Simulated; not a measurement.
# RbBa4Cd2Sb4O2, LDA: a self-consistent calculation at fixed positions

Program: an electronic-structure code (development build), plane waves with its own PAW datasets. The cell is a crystal's, with a point defect. It was generated, and needn't be a real material.

## Input

Lengths are in Å, energies in eV and positions fractional. Keys for the starting density, mixing and convergence are left out.

```yaml
crystal:
  lattice:
    - [0.025885, 5.021947, -0.012478]
    - [9.025371, -2.465676, 0.098576]
    - [-0.445338, 2.53199, -8.799361]
  atoms:
    - { symbol: Rb, position: [0.046715, 0.363074, 0.292215] }
    - { symbol: Ba, position: [0.956637, 0.658152, 0.707209] }
    - { symbol: Ba, position: [0.295244, 0.950163, 0.354193] }
    - { symbol: Ba, position: [0.694547, 0.053057, 0.651484] }
    - { symbol: Ba, position: [0.000566, 0.012985, 0.002634] }
    - { symbol: Cd, position: [0.26839, 0.414764, 0.878285] }
    - { symbol: Cd, position: [0.738432, 0.598073, 0.125562] }
    - { symbol: Sb, position: [0.356112, 0.715071, 0.9998] }
    - { symbol: Sb, position: [0.658769, 0.272174, 0.000333] }
    - { symbol: Sb, position: [0.379579, 0.347543, 0.563816] }
    - { symbol: Sb, position: [0.587018, 0.636655, 0.437641] }
    - { symbol: O, position: [0.12203, 0.945813, 0.678161] }
    - { symbol: O, position: [0.868411, 0.061883, 0.322936] }
kpoints:
  mp_grid: { grid: [4, 2, 2], shift: [0.5, 0.5, 0.0] }
magnetization:
  spin_polarized: false
scf:
  occupations: { method: fermi_dirac }
  lower_state_search: "off"
hamiltonian:
  pseudopotentials: { kind: paw }
  xc: lda
basis:
  ecutwfc: 420
```

## Result

- Free energy: -68988.8012 eV per cell, -5306.8309 eV per atom (its zero depends on the PAW datasets)
- Energy extrapolated to zero smearing: -68988.7342 eV per cell
- Valence electrons: 161
- k-points at the start of the run: 8
- Spin: not polarised

Electrons near each atom are the smooth valence density's integral over a sphere (radii in Å: Rb 1.40, Ba 1.40, Cd 1.40, Sb 1.40, O 0.95). The spheres may overlap, only waves up to 11 Å⁻¹ are summed, and the values aren't ionic charges.

| Atom | Electrons |
|---|---|
| Rb 1 | 7.51 |
| Ba 2 | 7.38 |
| Ba 3 | 7.35 |
| Ba 4 | 7.36 |
| Ba 5 | 7.36 |
| Cd 6 | 18.76 |
| Cd 7 | 18.74 |
| Sb 8 | 13.18 |
| Sb 9 | 13.16 |
| Sb 10 | 13.11 |
| Sb 11 | 13.16 |
| O 12 | 5.52 |
| O 13 | 5.48 |

Long-wave Fourier components of the smooth valence density, as its integral over the cell times exp(-iG·r), in electrons:

| h k l | d, Å | Re | Im |
|---|---|---|---|
| 0 1 0 | 9.021 | -28.0 | 0.16 |
| 0 0 1 | 8.788 | 18.0 | 0.31 |
| 0 1 -1 | 6.500 | -25.3 | -0.25 |
| 0 1 1 | 6.107 | -4.45 | 1.27 |
| 1 0 0 | 4.690 | -13.6 | -1.29 |
| 1 -1 1 | 4.679 | -16.7 | 1.83 |
| 1 0 1 | 4.662 | 26.3 | 1.93 |
| 1 -1 0 | 4.627 | 25.8 | 3.50 |
| 0 2 0 | 4.510 | 6.00 | -4.30 |
| 0 0 2 | 4.394 | 25.1 | -0.02 |
| 0 2 -1 | 4.118 | 10.5 | -2.08 |
| 0 1 -2 | 4.051 | -21.0 | 0.51 |
| 0 2 1 | 3.915 | -28.5 | -2.68 |
| 0 1 2 | 3.857 | -2.83 | -2.64 |

This state isn't known to be the ground state.
